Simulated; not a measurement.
# Cd6Lu2, r2SCAN: a self-consistent calculation at fixed positions

Program: an electronic-structure code (development build), plane waves with its own PAW datasets. The cell is strained, with displaced atoms. It was generated, and needn't be a real material.

## Input

Lengths are in Å, energies in eV and positions fractional. Keys for the starting density, mixing and convergence are left out.

```yaml
crystal:
  lattice:
    - [3.58827, 5.335602, 0.024232]
    - [3.618105, -5.355857, 0.002913]
    - [-0.018139, -0.009671, -4.857381]
  atoms:
    - { symbol: Cd, position: [0.331873, 0.217266, 0.690519] }
    - { symbol: Cd, position: [0.734863, 0.927805, 0.245627] }
    - { symbol: Cd, position: [0.068058, 0.287203, 0.212044] }
    - { symbol: Cd, position: [0.887525, 0.716778, 0.720549] }
    - { symbol: Lu, position: [0.285715, 0.618733, 0.743984] }
    - { symbol: Lu, position: [0.63018, 0.321901, 0.232992] }
    - { symbol: Cd, position: [0.861452, 0.150889, 0.779349] }
    - { symbol: Cd, position: [0.162943, 0.798947, 0.336868] }
kpoints:
  mp_grid: { grid: [3, 3, 4], shift: [0.0, 0.0, 0.5] }
magnetization:
  spin_polarized: false
scf:
  occupations: { method: fermi_dirac, width: 0.0226 }
  lower_state_search: "off"
hamiltonian:
  pseudopotentials: { kind: paw }
  xc: r2scan
basis:
  ecutwfc: 500
```

## Result

- Free energy: -79094.6243 eV per cell, -9886.8280 eV per atom (its zero depends on the PAW datasets)
- Energy extrapolated to zero smearing: -79094.6191 eV per cell
- Valence electrons: 170
- k-points at the start of the run: 18
- Spin: not polarised

Electrons near each atom are the smooth valence density's integral over a sphere (radii in Å: Cd 1.40, Lu 1.40). The spheres may overlap, only waves up to 11 Å⁻¹ are summed, and the values aren't ionic charges.

| Atom | Electrons |
|---|---|
| Cd 1 | 18.92 |
| Cd 2 | 18.94 |
| Cd 3 | 19.06 |
| Cd 4 | 18.90 |
| Lu 5 | 22.90 |
| Lu 6 | 22.77 |
| Cd 7 | 18.99 |
| Cd 8 | 18.96 |

Long-wave Fourier components of the smooth valence density, as its integral over the cell times exp(-iG·r), in electrons:

| h k l | d, Å | Re | Im |
|---|---|---|---|
| 0 1 0 | 5.991 | 1.60 | -12.0 |
| 1 0 0 | 5.960 | 20.0 | -0.67 |
| 1 -1 0 | 5.346 | -3.46 | 8.91 |
| 0 0 1 | 4.857 | -9.11 | 1.33 |
| 1 0 -1 | 3.781 | -21.3 | 9.14 |
| 0 1 -1 | 3.780 | 11.9 | -1.35 |
| 0 1 1 | 3.766 | -16.1 | -24.4 |
| 1 0 1 | 3.750 | 21.9 | 17.2 |
| 1 1 0 | 3.603 | 19.7 | 33.4 |
| 1 -1 -1 | 3.602 | 6.59 | 4.35 |
| 1 -1 1 | 3.588 | -7.59 | 27.6 |
| 1 -2 0 | 3.202 | 2.43 | 20.5 |
| 2 -1 0 | 3.187 | 1.24 | 25.7 |
| 0 2 0 | 2.996 | -52.9 | -2.76 |

This state isn't known to be the ground state.
